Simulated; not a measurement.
# Ti4P8, r2SCAN: a self-consistent calculation at fixed positions

Program: an electronic-structure code (development build), plane waves with its own PAW datasets. The cell is a known structure type with other elements put in, then strained and with its atoms displaced. It was generated, and needn't be a real material.

## Input

Lengths are in Å, energies in eV and positions fractional. Keys for the starting density, mixing and convergence are left out.

```yaml
crystal:
  lattice:
    - [5.597502, -0.068139, 0.169564]
    - [-0.068139, 5.748509, 0.0847]
    - [0.169564, 0.0847, 5.727959]
  atoms:
    - { symbol: Ti, position: [0.987445, 0.00331, 0.993284] }
    - { symbol: Ti, position: [0.507081, 0.977078, 0.480276] }
    - { symbol: Ti, position: [0.537165, 0.478978, 0.023481] }
    - { symbol: Ti, position: [0.981085, 0.516623, 0.52424] }
    - { symbol: P, position: [0.419904, 0.363213, 0.36876] }
    - { symbol: P, position: [0.096927, 0.615767, 0.920073] }
    - { symbol: P, position: [0.873709, 0.123806, 0.610818] }
    - { symbol: P, position: [0.59849, 0.925677, 0.119997] }
    - { symbol: P, position: [0.593417, 0.608768, 0.625466] }
    - { symbol: P, position: [0.890657, 0.377486, 0.123283] }
    - { symbol: P, position: [0.087523, 0.899551, 0.402895] }
    - { symbol: P, position: [0.381242, 0.100597, 0.881884] }
kpoints:
  mp_grid: { grid: [3, 3, 3], shift: [0.0, 0.5, 0.0] }
magnetization:
  spin_polarized: false
scf:
  occupations: { method: cold, width: 0.021 }
  lower_state_search: "off"
hamiltonian:
  pseudopotentials: { kind: paw }
  xc: r2scan
basis:
  ecutwfc: 500
```

## Result

- Free energy: -16092.0659 eV per cell, -1341.0055 eV per atom (its zero depends on the PAW datasets)
- Energy extrapolated to zero smearing: -16092.0660 eV per cell
- Valence electrons: 88
- k-points at the start of the run: 14
- Spin: not polarised

Electrons near each atom are the smooth valence density's integral over a sphere (radii in Å: Ti 1.40, P 1.39). The spheres may overlap, only waves up to 11 Å⁻¹ are summed, and the values aren't ionic charges.

| Atom | Electrons |
|---|---|
| Ti 1 | 11.46 |
| Ti 2 | 11.60 |
| Ti 3 | 11.50 |
| Ti 4 | 11.23 |
| P 5 | 4.95 |
| P 6 | 4.95 |
| P 7 | 5.06 |
| P 8 | 5.20 |
| P 9 | 4.94 |
| P 10 | 5.23 |
| P 11 | 4.96 |
| P 12 | 4.96 |

Long-wave Fourier components of the smooth valence density, as the integral over the cell of the density times exp(-iG·r), in electrons:

| h k l | d, Å | Re | Im |
|---|---|---|---|
| 0 1 0 | 5.745 | 1.33 | -0.63 |
| 0 0 1 | 5.718 | 0.43 | -1.50 |
| 1 0 0 | 5.589 | -0.25 | 5.63 |
| 1 0 1 | 4.123 | 1.06 | 4.28 |
| 0 1 1 | 4.116 | -1.39 | -4.03 |
| 1 -1 0 | 4.058 | -1.24 | -3.55 |
| 0 1 -1 | 3.992 | 0.76 | -2.48 |
| 1 1 0 | 3.956 | 0.46 | -1.00 |
| 1 0 -1 | 3.881 | 0.32 | -3.43 |
| 1 1 1 | 3.355 | 23.9 | -0.03 |
| 1 -1 1 | 3.345 | 22.0 | -2.15 |
| 1 -1 -1 | 3.275 | 22.4 | -1.14 |
| 1 1 -1 | 3.160 | 22.1 | 1.59 |
| 0 2 0 | 2.873 | 29.7 | 1.85 |

This state isn't known to be the ground state.
